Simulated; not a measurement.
# Pt2CdSr2Li2S2H2, r2SCAN: a self-consistent calculation at fixed positions

Program: an electronic-structure code (development build), plane waves with its own PAW datasets. The cell is a stack of two films. It was generated, and needn't be a real material.

## Input

Lengths are in Å, energies in eV and positions fractional. Keys for the starting density, mixing and convergence are left out.

```yaml
crystal:
  lattice:
    - [4.249758, -0.008532, -0.069239]
    - [-1.128703, -5.726028, 0.064201]
    - [-0.153672, -0.073995, 9.656442]
  atoms:
    - { symbol: Pt, position: [0.955084, 0.764946, 0.315268] }
    - { symbol: Pt, position: [0.796516, 0.467317, 0.081324] }
    - { symbol: Cd, position: [0.522724, 0.902363, 0.46754] }
    - { symbol: Sr, position: [0.518861, 0.907191, 0.099858] }
    - { symbol: Sr, position: [0.247332, 0.319722, 0.304443] }
    - { symbol: Li, position: [0.127287, 0.712148, 0.90559] }
    - { symbol: Li, position: [0.146729, 0.199759, 0.888833] }
    - { symbol: S, position: [0.090802, 0.463313, 0.680648] }
    - { symbol: S, position: [0.647438, 0.950195, 0.894653] }
    - { symbol: H, position: [0.603234, 0.949754, 0.750911] }
    - { symbol: H, position: [0.735351, 0.447463, 0.678989] }
kpoints:
  mp_grid: { grid: [4, 3, 2], shift: [0.5, 0.5, 0.5] }
magnetization:
  spin_polarized: false
scf:
  occupations: { method: gaussian, width: 0.0143 }
  lower_state_search: "off"
hamiltonian:
  pseudopotentials: { kind: paw }
  xc: r2scan
basis:
  ecutwfc: 500
```

## Result

- Free energy: -42707.6077 eV per cell, -3882.5098 eV per atom (its zero depends on the PAW datasets)
- Energy extrapolated to zero smearing: -42707.6077 eV per cell
- Valence electrons: 96
- k-points at the start of the run: 12
- Spin: not polarised

Electrons near each atom are the smooth valence density's integral over a sphere (radii in Å: Pt 1.40, Cd 1.40, Sr 1.40, Li 1.40, S 1.32, H 0.66). The spheres may overlap, only waves up to 11 Å⁻¹ are summed, and the values aren't ionic charges.

| Atom | Electrons |
|---|---|
| Pt 1 | 17.00 |
| Pt 2 | 16.95 |
| Cd 3 | 18.74 |
| Sr 4 | 8.60 |
| Sr 5 | 8.03 |
| Li 6 | 2.89 |
| Li 7 | 2.68 |
| S 8 | 5.30 |
| S 9 | 5.92 |
| H 10 | 0.71 |
| H 11 | 0.63 |

Long-wave Fourier components of the smooth valence density, as its integral over the cell times exp(-iG·r), in electrons:

| h k l | d, Å | Re | Im |
|---|---|---|---|
| 0 0 1 | 9.652 | -0.24 | -28.2 |
| 0 1 0 | 5.728 | 3.75 | 20.4 |
| 0 1 1 | 4.960 | -4.88 | -9.92 |
| 0 1 -1 | 4.892 | -26.3 | -12.2 |
| 0 0 2 | 4.826 | 8.10 | 7.15 |
| 1 0 0 | 4.170 | -1.43 | 12.8 |
| 1 0 -1 | 3.868 | 1.63 | 15.0 |
| 1 0 1 | 3.789 | 13.0 | 5.82 |
| 1 -1 0 | 3.727 | -16.0 | -1.14 |
| 0 1 2 | 3.720 | -0.48 | 21.2 |
| 0 1 -2 | 3.662 | 20.7 | -13.1 |
| 1 -1 -1 | 3.519 | 12.2 | -6.88 |
| 1 -1 1 | 3.436 | -14.6 | -15.4 |
| 0 0 3 | 3.217 | 3.47 | -13.2 |

This state isn't known to be the ground state.
